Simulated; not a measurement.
# KCrF6Cs2, PBE: a self-consistent calculation at fixed positions

Program: an electronic-structure code (development build), plane waves with its own PAW datasets. The cell matches entry 1532263 of the Crystallography Open Database, at 1.019 times its volume per atom.

## Input

Lengths are in Å, energies in eV and positions fractional. Keys for the starting density, mixing and convergence are left out.

```yaml
crystal:
  lattice:
    - [0.0, 4.53084, 4.53084]
    - [4.53084, 0.0, 4.53084]
    - [4.53084, 4.53084, 0.0]
  atoms:
    - { symbol: K, position: [0.5, 0.5, 0.5] }
    - { symbol: Cr, position: [0.0, 0.0, 0.0] }
    - { symbol: F, position: [0.785, 0.215, 0.215] }
    - { symbol: F, position: [0.215, 0.785, 0.215] }
    - { symbol: F, position: [0.215, 0.785, 0.785] }
    - { symbol: F, position: [0.785, 0.215, 0.785] }
    - { symbol: F, position: [0.215, 0.215, 0.785] }
    - { symbol: F, position: [0.785, 0.785, 0.215] }
    - { symbol: Cs, position: [0.25, 0.25, 0.25] }
    - { symbol: Cs, position: [0.75, 0.75, 0.75] }
kpoints:
  mp_grid: { grid: [4, 4, 4], shift: [0.0, 0.0, 0.0] }
magnetization:
  spin_polarized: false
scf:
  occupations: { method: fermi_dirac, width: 0.0894 }
  lower_state_search: "off"
hamiltonian:
  pseudopotentials: { kind: paw }
  xc: pbe
basis:
  ecutwfc: 420
```

## Result

- Free energy: -21116.9881 eV per cell, -2111.6988 eV per atom (its zero depends on the PAW datasets)
- Energy extrapolated to zero smearing: -21116.8039 eV per cell
- Valence electrons: 83
- k-points at the start of the run: 8
- Spin: not polarised

Electrons near each atom are the smooth valence density's integral over a sphere (radii in Å: K 1.40, Cr 1.40, F 0.96, Cs 1.40). The spheres may overlap, only waves up to 11 Å⁻¹ are summed, and the values aren't ionic charges.

| Atom | Electrons |
|---|---|
| K 1 | 7.89 |
| Cr 2 | 14.04 |
| F 3 | 6.70 |
| F 4 | 6.70 |
| F 5 | 6.70 |
| F 6 | 6.70 |
| F 7 | 6.70 |
| F 8 | 6.70 |
| Cs 9 | 6.70 |
| Cs 10 | 6.70 |

Long-wave Fourier components of the smooth valence density, as its integral over the cell times exp(-iG·r), in electrons:

| h k l | d, Å | Re | Im |
|---|---|---|---|
| 0 0 1 | 5.232 | 13.3 | 0.00 |
| 0 1 0 | 5.232 | 13.3 | 0.00 |
| 1 0 0 | 5.232 | 13.3 | 0.00 |
| 1 1 1 | 5.232 | 13.3 | 0.00 |
| 0 1 1 | 4.531 | 21.2 | 0.00 |
| 1 0 1 | 4.531 | 21.2 | 0.00 |
| 1 1 0 | 4.531 | 21.2 | 0.00 |
| 0 1 -1 | 3.204 | 12.5 | 0.00 |
| 1 0 -1 | 3.204 | 12.5 | 0.00 |
| 1 1 2 | 3.204 | 12.5 | 0.00 |
| 1 2 1 | 3.204 | 12.5 | 0.00 |
| 1 -1 0 | 3.204 | 12.5 | 0.00 |
| 2 1 1 | 3.204 | 12.5 | 0.00 |
| 0 1 2 | 2.732 | 2.18 | 0.00 |

This state isn't known to be the ground state.
